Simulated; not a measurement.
# Ag2Na2, PBE: a self-consistent calculation at fixed positions

Program: an electronic-structure code (development build), plane waves with its own PAW datasets. The cell is a known structure type with other elements put in, at an estimated volume. It was generated, and needn't be a real material.

## Input

Lengths are in Å, energies in eV and positions fractional. Keys for the starting density, mixing and convergence are left out.

```yaml
crystal:
  lattice:
    - [0.0, 3.481322, 3.481322]
    - [3.481322, 0.0, 3.481322]
    - [3.481322, 3.481322, 0.0]
  atoms:
    - { symbol: Ag, position: [0.5, 0.5, 0.5] }
    - { symbol: Ag, position: [0.75, 0.75, 0.75] }
    - { symbol: Na, position: [0.0, 0.0, 0.0] }
    - { symbol: Na, position: [0.25, 0.25, 0.25] }
kpoints:
  mp_grid: { grid: [5, 5, 5], shift: [0.0, 0.0, 0.0] }
magnetization:
  spin_polarized: false
scf:
  occupations: { method: fermi_dirac }
  lower_state_search: "off"
hamiltonian:
  pseudopotentials: { kind: paw }
  xc: pbe
basis:
  ecutwfc: 420
```

## Result

- Free energy: -18154.0622 eV per cell, -4538.5156 eV per atom (its zero depends on the PAW datasets)
- Energy extrapolated to zero smearing: -18154.0441 eV per cell
- Valence electrons: 56
- k-points at the start of the run: 10
- Spin: not polarised

Electrons near each atom are the smooth valence density's integral over a sphere (radii in Å: Ag 1.40, Na 1.40). The spheres may overlap, only waves up to 11 Å⁻¹ are summed, and the values aren't ionic charges.

| Atom | Electrons |
|---|---|
| Ag 1 | 18.00 |
| Ag 2 | 18.00 |
| Na 3 | 8.35 |
| Na 4 | 8.35 |

Long-wave Fourier components of the smooth valence density, as its integral over the cell times exp(-iG·r), in electrons:

| h k l | d, Å | Re | Im |
|---|---|---|---|
| 0 1 0 | 4.020 | -7.63 | 7.63 |
| 1 0 0 | 4.020 | -7.63 | 7.63 |
| 1 1 1 | 4.020 | -7.63 | -7.63 |
| 0 0 1 | 4.020 | -7.63 | 7.63 |
| 1 2 1 | 2.462 | 33.4 | 0.00 |
| 1 -1 0 | 2.462 | 33.4 | 0.00 |
| 2 1 1 | 2.462 | 33.4 | 0.00 |
| 0 1 -1 | 2.462 | 33.4 | 0.00 |
| 1 0 -1 | 2.462 | 33.4 | 0.00 |
| 1 1 2 | 2.462 | 33.4 | 0.00 |
| 1 2 0 | 2.099 | -3.39 | -3.39 |
| 1 -1 1 | 2.099 | -3.39 | 3.39 |
| 1 -1 -1 | 2.099 | -3.39 | -3.39 |
| 2 1 0 | 2.099 | -3.39 | -3.39 |

This state isn't known to be the ground state.
